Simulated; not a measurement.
# Tl2Ga2Se4, r2SCAN: a self-consistent calculation at fixed positions

Program: an electronic-structure code (development build), plane waves with its own PAW datasets. The cell is strained, with displaced atoms. It was generated, and needn't be a real material.

## Input

Lengths are in Å, energies in eV and positions fractional. Keys for the starting density, mixing and convergence are left out.

```yaml
crystal:
  lattice:
    - [0.022055, -0.031544, 6.529825]
    - [4.050822, -4.116552, 3.298544]
    - [4.014485, 4.102271, -3.270866]
  atoms:
    - { symbol: Tl, position: [0.24032, 0.998395, 0.997776] }
    - { symbol: Tl, position: [0.7359, 0.999636, 0.985754] }
    - { symbol: Ga, position: [0.756414, 0.507768, 0.51015] }
    - { symbol: Ga, position: [0.228273, 0.527921, 0.495097] }
    - { symbol: Se, position: [0.659752, 0.504955, 0.81347] }
    - { symbol: Se, position: [0.126007, 0.195193, 0.479764] }
    - { symbol: Se, position: [0.348713, 0.492863, 0.185802] }
    - { symbol: Se, position: [0.84854, 0.822074, 0.499534] }
kpoints:
  mp_grid: { grid: [4, 3, 3], shift: [0.5, 0.0, 0.0] }
magnetization:
  spin_polarized: false
scf:
  occupations: { method: fermi_dirac }
  lower_state_search: "off"
hamiltonian:
  pseudopotentials: { kind: paw }
  xc: r2scan
basis:
  ecutwfc: 500
```

## Result

- Free energy: -52415.3970 eV per cell, -6551.9246 eV per atom (its zero depends on the PAW datasets)
- Energy extrapolated to zero smearing: -52415.3969 eV per cell
- Valence electrons: 116
- k-points at the start of the run: 18
- Spin: not polarised

Electrons near each atom are the smooth valence density's integral over a sphere (radii in Å: Tl 1.40, Ga 1.40, Se 1.40). The spheres may overlap, only waves up to 11 Å⁻¹ are summed, and the values aren't ionic charges.

| Atom | Electrons |
|---|---|
| Tl 1 | 11.12 |
| Tl 2 | 11.13 |
| Ga 3 | 12.16 |
| Ga 4 | 12.12 |
| Se 5 | 15.07 |
| Se 6 | 15.08 |
| Se 7 | 15.05 |
| Se 8 | 15.15 |

Long-wave Fourier components of the smooth valence density, as its integral over the cell times exp(-iG·r), in electrons:

| h k l | d, Å | Re | Im |
|---|---|---|---|
| 0 1 0 | 5.755 | -18.9 | 1.86 |
| 0 0 1 | 5.736 | -18.9 | -0.37 |
| 1 1 -1 | 5.129 | -1.79 | -0.14 |
| 1 1 0 | 5.092 | 1.25 | -0.61 |
| 1 0 0 | 5.081 | 3.95 | 1.89 |
| 1 0 -1 | 5.058 | -1.81 | -0.72 |
| 0 1 -1 | 4.093 | 20.9 | -1.80 |
| 0 1 1 | 4.033 | 15.9 | -1.76 |
| 2 1 -1 | 3.265 | 12.2 | -1.76 |
| 1 2 -1 | 3.206 | 38.3 | -2.55 |
| 1 1 -2 | 3.190 | -32.6 | 1.82 |
| 1 2 0 | 3.182 | -34.6 | 0.92 |
| 1 0 1 | 3.175 | -40.9 | -1.91 |
| 1 -1 0 | 3.174 | 31.7 | 1.96 |

This state isn't known to be the ground state.
